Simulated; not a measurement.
# Ru4Se8, PBE: a self-consistent calculation at fixed positions

Program: an electronic-structure code (development build), plane waves with its own PAW datasets. The cell is strained, with displaced atoms. It was generated, and needn't be a real material.

## Input

Lengths are in Å, energies in eV and positions fractional. Keys for the starting density, mixing and convergence are left out.

```yaml
crystal:
  lattice:
    - [6.050999, -0.094528, 0.023124]
    - [-0.094528, 5.755122, 0.091988]
    - [0.023124, 0.091988, 5.784017]
  atoms:
    - { symbol: Ru, position: [0.025908, 0.021421, 0.974231] }
    - { symbol: Ru, position: [0.5249, 0.955848, 0.537463] }
    - { symbol: Ru, position: [0.490535, 0.521784, 0.023446] }
    - { symbol: Ru, position: [0.982635, 0.476359, 0.525212] }
    - { symbol: Se, position: [0.363996, 0.341927, 0.403341] }
    - { symbol: Se, position: [0.06606, 0.583091, 0.925511] }
    - { symbol: Se, position: [0.881218, 0.071236, 0.638642] }
    - { symbol: Se, position: [0.619844, 0.915326, 0.134678] }
    - { symbol: Se, position: [0.600116, 0.61617, 0.646138] }
    - { symbol: Se, position: [0.916097, 0.367935, 0.13082] }
    - { symbol: Se, position: [0.11068, 0.854791, 0.378473] }
    - { symbol: Se, position: [0.381637, 0.105842, 0.88904] }
kpoints:
  mp_grid: { grid: [3, 3, 3], shift: [0.5, 0.5, 0.0] }
magnetization:
  spin_polarized: false
scf:
  occupations: { method: fermi_dirac }
  lower_state_search: "off"
hamiltonian:
  pseudopotentials: { kind: paw }
  xc: pbe
basis:
  ecutwfc: 420
```

## Result

- Free energy: -67264.5603 eV per cell, -5605.3800 eV per atom (its zero depends on the PAW datasets)
- Energy extrapolated to zero smearing: -67264.5457 eV per cell
- Valence electrons: 192
- k-points at the start of the run: 14
- Spin: not polarised

Electrons near each atom are the smooth valence density's integral over a sphere (radii in Å: Ru 1.40, Se 1.40). The spheres may overlap, only waves up to 11 Å⁻¹ are summed, and the values aren't ionic charges.

| Atom | Electrons |
|---|---|
| Ru 1 | 15.86 |
| Ru 2 | 15.84 |
| Ru 3 | 15.30 |
| Ru 4 | 15.44 |
| Se 5 | 15.19 |
| Se 6 | 15.93 |
| Se 7 | 15.70 |
| Se 8 | 15.32 |
| Se 9 | 15.71 |
| Se 10 | 16.07 |
| Se 11 | 15.22 |
| Se 12 | 15.52 |

Long-wave Fourier components of the smooth valence density, as its integral over the cell times exp(-iG·r), in electrons:

| h k l | d, Å | Re | Im |
|---|---|---|---|
| 1 0 0 | 6.048 | 4.86 | 0.28 |
| 0 0 1 | 5.782 | 3.09 | 4.34 |
| 0 1 0 | 5.751 | 4.18 | -0.49 |
| 1 -1 0 | 4.236 | 0.00 | 8.46 |
| 1 0 1 | 4.197 | -0.94 | -5.27 |
| 1 0 -1 | 4.162 | 9.25 | -1.15 |
| 0 1 1 | 4.144 | -3.29 | -0.13 |
| 1 1 0 | 4.102 | -11.6 | -3.15 |
| 0 1 -1 | 4.013 | -0.29 | -7.79 |
| 1 -1 -1 | 3.446 | 0.87 | -7.77 |
| 1 1 1 | 3.392 | 8.46 | -4.53 |
| 1 -1 1 | 3.389 | 0.43 | 5.46 |
| 1 1 -1 | 3.301 | -3.01 | -4.79 |
| 2 0 0 | 3.024 | 56.8 | -0.98 |

This state isn't known to be the ground state.
